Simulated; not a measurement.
# Si2S2Hf2, r2SCAN: a self-consistent calculation at fixed positions

Program: an electronic-structure code (development build), plane waves with its own PAW datasets. The cell is strained, with displaced atoms. It was generated, and needn't be a real material.

## Input

Lengths are in Å, energies in eV and positions fractional. Keys for the starting density, mixing and convergence are left out.

```yaml
crystal:
  lattice:
    - [3.435348, -0.205021, 0.085889]
    - [-0.205021, 3.648974, -0.017051]
    - [0.195201, -0.038753, 8.216532]
  atoms:
    - { symbol: Si, position: [0.000101, 0.006335, 0.004874] }
    - { symbol: Si, position: [0.540606, 0.512858, 0.991926] }
    - { symbol: S, position: [0.997522, 0.471552, 0.625248] }
    - { symbol: S, position: [0.508528, 0.037848, 0.389093] }
    - { symbol: Hf, position: [0.995399, 0.490015, 0.27625] }
    - { symbol: Hf, position: [0.522571, 0.993856, 0.730494] }
kpoints:
  mp_grid: { grid: [5, 5, 3], shift: [0.0, 0.5, 0.0] }
magnetization:
  spin_polarized: false
scf:
  occupations: { method: fermi_dirac }
  lower_state_search: "off"
hamiltonian:
  pseudopotentials: { kind: paw }
  xc: r2scan
basis:
  ecutwfc: 500
```

## Result

- Free energy: -34562.2123 eV per cell, -5760.3687 eV per atom (its zero depends on the PAW datasets)
- Energy extrapolated to zero smearing: -34562.1973 eV per cell
- Valence electrons: 72
- k-points at the start of the run: 38
- Spin: not polarised

Electrons near each atom are the smooth valence density's integral over a sphere (radii in Å: Si 1.40, S 1.32, Hf 1.40). The spheres may overlap, only waves up to 11 Å⁻¹ are summed, and the values aren't ionic charges.

| Atom | Electrons |
|---|---|
| Si 1 | 3.66 |
| Si 2 | 3.66 |
| S 3 | 5.58 |
| S 4 | 5.57 |
| Hf 5 | 23.98 |
| Hf 6 | 24.04 |

Long-wave Fourier components of the smooth valence density, as the integral over the cell of the density times exp(-iG·r), in electrons:

| h k l | d, Å | Re | Im |
|---|---|---|---|
| 0 0 1 | 8.209 | -8.05 | 0.58 |
| 0 0 2 | 4.104 | -34.5 | 1.69 |
| 0 1 0 | 3.630 | 0.01 | -1.87 |
| 1 0 0 | 3.416 | 0.22 | 3.83 |
| 0 1 -1 | 3.326 | 2.59 | -31.2 |
| 0 1 1 | 3.314 | -1.33 | 33.4 |
| 1 0 1 | 3.209 | -2.54 | -32.0 |
| 1 0 -1 | 3.101 | 1.37 | 31.0 |
| 0 0 3 | 2.736 | 17.6 | -1.18 |
| 0 1 -2 | 2.726 | -0.63 | 5.21 |
| 0 1 2 | 2.712 | 0.56 | -4.58 |
| 1 0 2 | 2.690 | 0.20 | 2.15 |
| 1 -1 0 | 2.644 | -34.2 | 3.27 |
| 1 0 -2 | 2.566 | -0.40 | -7.11 |

This state isn't known to be the ground state.
